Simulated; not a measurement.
# O2Br2Bi2, r2SCAN: a self-consistent calculation at fixed positions

Program: an electronic-structure code (development build), plane waves with its own PAW datasets. The cell is strained, with displaced atoms. It was generated, and needn't be a real material.

## Input

Lengths are in Å, energies in eV and positions fractional. Keys for the starting density, mixing and convergence are left out.

```yaml
crystal:
  lattice:
    - [3.946501, 0.00372, 0.021245]
    - [0.00372, 3.958078, -0.016723]
    - [0.043822, -0.034494, 8.218727]
  atoms:
    - { symbol: O, position: [0.001547, 0.984197, 0.00623] }
    - { symbol: O, position: [0.51133, 0.514807, 0.997888] }
    - { symbol: Br, position: [0.005361, 0.490268, 0.649888] }
    - { symbol: Br, position: [0.486109, 0.002986, 0.359366] }
    - { symbol: Bi, position: [0.015979, 0.492302, 0.144555] }
    - { symbol: Bi, position: [0.499744, 0.985467, 0.851887] }
kpoints:
  mp_grid: { grid: [5, 5, 3], shift: [0.0, 0.0, 0.5] }
magnetization:
  spin_polarized: false
scf:
  occupations: { method: cold, width: 0.1496 }
  lower_state_search: "off"
hamiltonian:
  pseudopotentials: { kind: paw }
  xc: r2scan
basis:
  ecutwfc: 500
```

## Result

- Free energy: -31547.0381 eV per cell, -5257.8397 eV per atom (its zero depends on the PAW datasets)
- Energy extrapolated to zero smearing: -31547.0381 eV per cell
- Valence electrons: 56
- k-points at the start of the run: 38
- Spin: not polarised

Electrons near each atom are the smooth valence density's integral over a sphere (radii in Å: O 0.95, Br 1.40, Bi 1.40). The spheres may overlap, only waves up to 11 Å⁻¹ are summed, and the values aren't ionic charges.

| Atom | Electrons |
|---|---|
| O 1 | 5.70 |
| O 2 | 5.71 |
| Br 3 | 6.07 |
| Br 4 | 6.07 |
| Bi 5 | 12.59 |
| Bi 6 | 12.57 |

Long-wave Fourier components of the smooth valence density, as its integral over the cell times exp(-iG·r), in electrons:

| h k l | d, Å | Re | Im |
|---|---|---|---|
| 0 0 1 | 8.218 | 20.1 | 0.23 |
| 0 0 2 | 4.109 | 2.69 | -0.23 |
| 0 1 0 | 3.958 | -0.02 | 1.06 |
| 1 0 0 | 3.946 | -0.03 | -1.19 |
| 0 1 -1 | 3.578 | 0.49 | -6.89 |
| 1 0 1 | 3.572 | -0.55 | -8.75 |
| 0 1 1 | 3.554 | -1.22 | 9.56 |
| 1 0 -1 | 3.543 | 1.18 | 8.76 |
| 0 1 -2 | 2.863 | 1.03 | -18.1 |
| 1 0 2 | 2.862 | -0.55 | -19.3 |
| 0 1 2 | 2.839 | -1.08 | 19.5 |
| 1 0 -2 | 2.831 | 0.60 | 20.0 |
| 1 1 0 | 2.797 | -10.9 | -0.85 |
| 1 -1 0 | 2.792 | -10.7 | 1.30 |

This state isn't known to be the ground state.
